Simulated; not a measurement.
# Ag2Be4, PBE: a self-consistent calculation at fixed positions

Program: an electronic-structure code (development build), plane waves with its own PAW datasets. The cell is strained, with displaced atoms. It was generated, and needn't be a real material.

## Input

Lengths are in Å, energies in eV and positions fractional. Keys for the starting density, mixing and convergence are left out.

```yaml
crystal:
  lattice:
    - [0.022925, 3.152857, 3.156712]
    - [3.181025, -0.00308, 3.182716]
    - [3.172835, 3.170672, 0.00511]
  atoms:
    - { symbol: Ag, position: [0.94017, 0.054614, 0.958004] }
    - { symbol: Ag, position: [0.257568, 0.319205, 0.211499] }
    - { symbol: Be, position: [0.583578, 0.617003, 0.645265] }
    - { symbol: Be, position: [0.071403, 0.650908, 0.623856] }
    - { symbol: Be, position: [0.608635, 0.684461, 0.112181] }
    - { symbol: Be, position: [0.589462, 0.124657, 0.650706] }
kpoints:
  mp_grid: { grid: [5, 5, 5], shift: [0.0, 0.0, 0.5] }
magnetization:
  spin_polarized: false
scf:
  occupations: { method: fermi_dirac }
  lower_state_search: "off"
hamiltonian:
  pseudopotentials: { kind: paw }
  xc: pbe
basis:
  ecutwfc: 420
```

## Result

- Free energy: -15551.1731 eV per cell, -2591.8622 eV per atom (its zero depends on the PAW datasets)
- Energy extrapolated to zero smearing: -15551.1609 eV per cell
- Valence electrons: 46
- k-points at the start of the run: 63
- Spin: not polarised

Electrons near each atom are the smooth valence density's integral over a sphere (radii in Å: Ag 1.40, Be 1.31). The spheres may overlap, only waves up to 11 Å⁻¹ are summed, and the values aren't ionic charges.

| Atom | Electrons |
|---|---|
| Ag 1 | 18.46 |
| Ag 2 | 18.44 |
| Be 3 | 2.31 |
| Be 4 | 2.18 |
| Be 5 | 2.23 |
| Be 6 | 2.24 |

Long-wave Fourier components of the smooth valence density, as its integral over the cell times exp(-iG·r), in electrons:

| h k l | d, Å | Re | Im |
|---|---|---|---|
| 0 1 0 | 3.669 | 6.48 | -16.2 |
| 1 1 1 | 3.664 | 15.7 | 16.8 |
| 0 0 1 | 3.657 | 16.1 | -8.55 |
| 1 0 0 | 3.629 | 11.1 | -7.82 |
| 1 1 0 | 3.167 | 1.21 | 6.55 |
| 0 1 1 | 3.165 | 0.35 | 1.44 |
| 1 0 1 | 3.163 | -2.62 | 5.24 |
| 1 2 1 | 2.250 | 17.2 | -6.65 |
| 0 1 -1 | 2.245 | 15.5 | -11.5 |
| 1 1 2 | 2.243 | 17.8 | 5.11 |
| 1 -1 0 | 2.232 | 16.1 | 9.93 |
| 2 1 1 | 2.231 | 16.7 | 3.09 |
| 1 0 -1 | 2.228 | 18.7 | -1.56 |
| 1 2 0 | 1.917 | 13.6 | 2.31 |

This state isn't known to be the ground state.
